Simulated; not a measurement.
# F4, PBE: a self-consistent calculation at fixed positions

Program: an electronic-structure code (development build), plane waves with its own PAW datasets. The cell is a known structure type with other elements put in, at an estimated volume. It was generated, and needn't be a real material.

## Input

Lengths are in Å, energies in eV and positions fractional. Keys for the starting density, mixing and convergence are left out.

```yaml
crystal:
  lattice:
    - [-2.315153, 0.0, 1.662161]
    - [0.0, -6.12922, 0.0]
    - [2.315153, 0.0, 1.662161]
  atoms:
    - { symbol: F, position: [0.13, 0.9, 0.13] }
    - { symbol: F, position: [0.63, 0.6, 0.63] }
    - { symbol: F, position: [0.87, 0.1, 0.87] }
    - { symbol: F, position: [0.37, 0.4, 0.37] }
kpoints:
  mp_grid: { grid: [7, 3, 7], shift: [0.5, 0.0, 0.5] }
magnetization:
  spin_polarized: false
scf:
  occupations: { method: fermi_dirac, width: 0.0664 }
  lower_state_search: "off"
hamiltonian:
  pseudopotentials: { kind: paw }
  xc: pbe
basis:
  ecutwfc: 420
```

## Result

- Free energy: -3222.0012 eV per cell, -805.5003 eV per atom (its zero depends on the PAW datasets)
- Energy extrapolated to zero smearing: -3222.0012 eV per cell
- Valence electrons: 28
- k-points at the start of the run: 32
- Spin: not polarised

Electrons near each atom are the smooth valence density's integral over a sphere (radii in Å: F 0.96). The spheres may overlap, only waves up to 11 Å⁻¹ are summed, and the values aren't ionic charges.

| Atom | Electrons |
|---|---|
| F 1 | 6.49 |
| F 2 | 6.49 |
| F 3 | 6.49 |
| F 4 | 6.49 |

Long-wave Fourier components of the smooth valence density, as its integral over the cell times exp(-iG·r), in electrons:

| h k l | d, Å | Re | Im |
|---|---|---|---|
| 0 2 0 | 3.065 | 6.55 | 0.00 |
| 0 1 1 | 2.471 | 10.1 | 0.00 |
| 0 1 -1 | 2.471 | 10.1 | 0.00 |
| 1 1 0 | 2.471 | 10.1 | 0.00 |
| 1 -1 0 | 2.471 | 10.1 | 0.00 |
| 1 0 -1 | 2.315 | 17.3 | 0.00 |
| 0 2 1 | 2.026 | 10.9 | 0.00 |
| 0 2 -1 | 2.026 | -10.9 | 0.00 |
| 1 2 0 | 2.026 | 10.9 | 0.00 |
| 1 -2 0 | 2.026 | -10.9 | 0.00 |
| 1 2 -1 | 1.847 | 4.28 | 0.00 |
| 1 -2 -1 | 1.847 | 4.28 | 0.00 |
| 1 0 1 | 1.662 | -0.82 | 0.00 |
| 0 3 1 | 1.629 | -3.03 | 0.00 |

This state isn't known to be the ground state.
